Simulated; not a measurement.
# O4Na2Mn2, r2SCAN: a self-consistent calculation at fixed positions

Program: an electronic-structure code (development build), plane waves with its own PAW datasets. The cell matches entry 1527918 of the Crystallography Open Database, at 1.032 times its volume per atom.

## Input

Lengths are in Å, energies in eV and positions fractional. Keys for the starting density, mixing and convergence are left out.

```yaml
crystal:
  lattice:
    - [5.69020571, 0.0, 0.0]
    - [5.11436295, -1.44529204, -5.37207975]
    - [5.11436295, 1.44529204, -5.37207975]
  atoms:
    - { symbol: O, position: [0.1755, 0.1025, 0.1025] }
    - { symbol: O, position: [0.6755, 0.6025, 0.6025] }
    - { symbol: O, position: [0.3245, 0.3975, 0.3975] }
    - { symbol: O, position: [0.8245, 0.8975, 0.8975] }
    - { symbol: Na, position: [0.25, 0.25, 0.25] }
    - { symbol: Na, position: [0.75, 0.75, 0.75] }
    - { symbol: Mn, position: [0.0, 0.0, 0.0] }
    - { symbol: Mn, position: [0.5, 0.5, 0.5] }
kpoints:
  mp_grid: { grid: [5, 6, 6], shift: [0.5, 0.0, 0.0] }
magnetization:
  spin_polarized: true
scf:
  occupations: { method: methfessel_paxton, width: 0.0138 }
hamiltonian:
  pseudopotentials: { kind: paw }
  xc: r2scan
basis:
  ecutwfc: 500
```

## Result

- Free energy: -13065.4093 eV per cell, -1633.1762 eV per atom (its zero depends on the PAW datasets)
- Energy extrapolated to zero smearing: -13065.4093 eV per cell
- Valence electrons: 72
- k-points at the start of the run: 92 (the crystal's symmetry wasn't imposed)
- Spin: collinear
- Total spin moment of the cell: about 0.0 μB

Electrons near each atom are the smooth valence density's integral over a sphere (radii in Å: O 0.95, Na 1.40, Mn 1.40). The spheres may overlap, only waves up to 11 Å⁻¹ are summed, and the values aren't ionic charges. The spin moments are the program's own, from other spheres that don't overlap.

| Atom | Electrons | Spin moment, μB |
|---|---|---|
| O 1 | 5.71 | -0.04 |
| O 2 | 5.71 | 0.04 |
| O 3 | 5.71 | 0.04 |
| O 4 | 5.71 | -0.04 |
| Na 5 | 8.50 | 0.00 |
| Na 6 | 8.50 | 0.00 |
| Mn 7 | 14.72 | -3.34 |
| Mn 8 | 14.72 | 3.34 |

Long-wave Fourier components of the smooth valence density, as its integral over the cell times exp(-iG·r), in electrons:

| h k l | d, Å | Re | Im |
|---|---|---|---|
| 0 1 1 | 5.372 | 16.2 | 0.00 |
| 2 2 2 | 2.829 | 7.91 | 0.00 |
| 0 2 2 | 2.686 | 17.6 | 0.00 |
| 2 1 1 | 2.621 | 15.9 | 0.00 |
| 1 0 1 | 2.531 | 3.18 | 0.00 |
| 1 1 0 | 2.531 | 3.18 | 0.00 |
| 1 1 2 | 2.476 | 14.8 | 0.00 |
| 1 2 1 | 2.476 | 14.8 | 0.00 |
| 2 3 3 | 2.400 | 44.3 | 0.00 |
| 1 0 -1 | 2.140 | 39.2 | 0.00 |
| 1 -1 0 | 2.140 | 39.2 | 0.00 |
| 2 0 0 | 2.061 | -2.81 | 0.00 |
| 1 2 3 | 2.044 | -0.20 | 0.00 |
| 1 3 2 | 2.044 | -0.20 | 0.00 |

This state isn't known to be the ground state.
